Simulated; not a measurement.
# Sb2Tl2Nb2O, a composed functional: a self-consistent calculation at fixed positions

Program: an electronic-structure code (development build), plane waves with its own PAW datasets. The cell is a known structure type with other elements put in, at an estimated volume. It was generated, and needn't be a real material.

## Input

Lengths are in Å, energies in eV and positions fractional. Keys for the starting density, mixing and convergence are left out.

```yaml
crystal:
  lattice:
    - [0.0, 4.294991, 0.0]
    - [4.294991, 0.0, 0.0]
    - [2.147495, 2.147495, -8.562845]
  atoms:
    - { symbol: Sb, position: [0.12149, 0.12149, 0.75702] }
    - { symbol: Sb, position: [0.87851, 0.87851, 0.24298] }
    - { symbol: Tl, position: [0.3188, 0.3188, 0.3624] }
    - { symbol: Tl, position: [0.6812, 0.6812, 0.6376] }
    - { symbol: Nb, position: [0.5, 0.0, 0.0] }
    - { symbol: Nb, position: [0.0, 0.5, 0.0] }
    - { symbol: O, position: [0.5, 0.5, 0.0] }
kpoints:
  mp_grid: { grid: [3, 3, 1], shift: [0, 0, 0] }
magnetization:
  spin_polarized: false
scf:
  occupations: { method: gaussian, width: 0.1122 }
hamiltonian:
  pseudopotentials: { kind: paw }
  xc: { exchange: pbe, correlation: pbe, exx: { coeff: 0.073 } }
basis:
  ecutwfc: 420
```

## Result

The hybrid ran on the mesh above. Its free energy and density were then corrected to a 4×4×2 mesh, by adding the change that a PBE run showed between the two meshes.

- Free energy: -45533.2960 eV per cell, -6504.7566 eV per atom (its zero depends on the PAW datasets)
- Valence electrons: 88
- k-points at the start of the run: 4
- Spin: not polarised

Electrons near each atom are the smooth valence density's integral over a sphere (radii in Å: Sb 1.40, Tl 1.40, Nb 1.40, O 0.95). The spheres may overlap, only waves up to 11 Å⁻¹ are summed, and the values aren't ionic charges.

| Atom | Electrons |
|---|---|
| Sb 1 | 13.22 |
| Sb 2 | 13.22 |
| Tl 3 | 11.26 |
| Tl 4 | 11.26 |
| Nb 5 | 11.32 |
| Nb 6 | 11.32 |
| O 7 | 5.75 |

Long-wave Fourier components of the smooth valence density, as its integral over the cell times exp(-iG·r), in electrons:

| h k l | d, Å | Re | Im |
|---|---|---|---|
| 0 0 1 | 8.563 | 15.3 | 0.00 |
| 0 0 2 | 4.281 | -2.06 | 0.00 |
| 0 1 0 | 4.166 | 3.47 | 0.00 |
| 0 1 1 | 4.166 | 3.48 | 0.00 |
| 1 0 0 | 4.166 | 3.47 | 0.00 |
| 1 0 1 | 4.166 | 3.48 | 0.00 |
| 0 1 2 | 3.432 | -2.46 | 0.00 |
| 0 1 -1 | 3.432 | -2.47 | 0.00 |
| 1 0 2 | 3.432 | -2.46 | 0.00 |
| 1 0 -1 | 3.432 | -2.47 | 0.00 |
| 1 1 1 | 3.037 | 22.8 | 0.00 |
| 1 -1 0 | 3.037 | 22.8 | 0.00 |
| 1 1 0 | 2.862 | -16.3 | 0.00 |
| 1 1 2 | 2.862 | -16.3 | 0.00 |

This state isn't known to be the ground state.
